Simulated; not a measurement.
# SrAg, a composed functional: a self-consistent calculation at fixed positions

Program: an electronic-structure code (development build), plane waves with its own PAW datasets. The cell is a known structure type with other elements put in, at an estimated volume, with no exact symmetry. It was generated, and needn't be a real material.

## Input

Lengths are in Å, energies in eV and positions fractional. Keys for the starting density, mixing and convergence are left out.

```yaml
crystal:
  lattice:
    - [3.71937601, -0.02255867, -0.02244206]
    - [-0.02255867, 3.84834307, 0.06599256]
    - [-0.02244206, 0.06599256, 3.74276793]
  atoms:
    - { symbol: Sr, position: [0.993389, 0.996329, 0.017503] }
    - { symbol: Ag, position: [0.519405, 0.505336, 0.520563] }
kpoints:
  mp_grid: { grid: [5, 5, 5], shift: [0.0, 0.0, 0.5] }
magnetization:
  spin_polarized: false
scf:
  occupations: { method: fermi_dirac, width: 0.022 }
  lower_state_search: "off"
hamiltonian:
  pseudopotentials: { kind: paw }
  xc: { exchange: r2scan, correlation: pbe }
basis:
  ecutwfc: 500
```

## Result

- Free energy: -11158.3954 eV per cell, -5579.1977 eV per atom (its zero depends on the PAW datasets)
- Energy extrapolated to zero smearing: -11158.3933 eV per cell
- Valence electrons: 29
- k-points at the start of the run: 63
- Spin: not polarised

Electrons near each atom are the smooth valence density's integral over a sphere (radii in Å: Sr 1.40, Ag 1.40). The spheres may overlap, only waves up to 11 Å⁻¹ are summed, and the values aren't ionic charges.

| Atom | Electrons |
|---|---|
| Sr 1 | 8.08 |
| Ag 2 | 18.09 |

Long-wave Fourier components of the smooth valence density, as its integral over the cell times exp(-iG·r), in electrons:

| h k l | d, Å | Re | Im |
|---|---|---|---|
| 0 1 0 | 3.846 | -8.79 | 0.63 |
| 0 0 1 | 3.741 | -8.69 | 1.24 |
| 1 0 0 | 3.719 | -8.67 | 2.01 |
| 0 1 1 | 2.729 | 15.6 | -2.25 |
| 1 -1 0 | 2.689 | 15.5 | -0.95 |
| 1 1 0 | 2.658 | 15.3 | -1.53 |
| 1 0 -1 | 2.653 | 15.3 | 0.67 |
| 0 1 -1 | 2.636 | 15.2 | 1.60 |
| 1 0 1 | 2.622 | 14.8 | -3.08 |
| 1 -1 -1 | 2.218 | -6.49 | 0.00 |
| 1 1 1 | 2.183 | -6.02 | 2.48 |
| 1 1 -1 | 2.151 | -6.37 | 0.73 |
| 1 -1 1 | 2.151 | -6.12 | 1.72 |
| 0 2 0 | 1.923 | 9.97 | -0.44 |

This state isn't known to be the ground state.
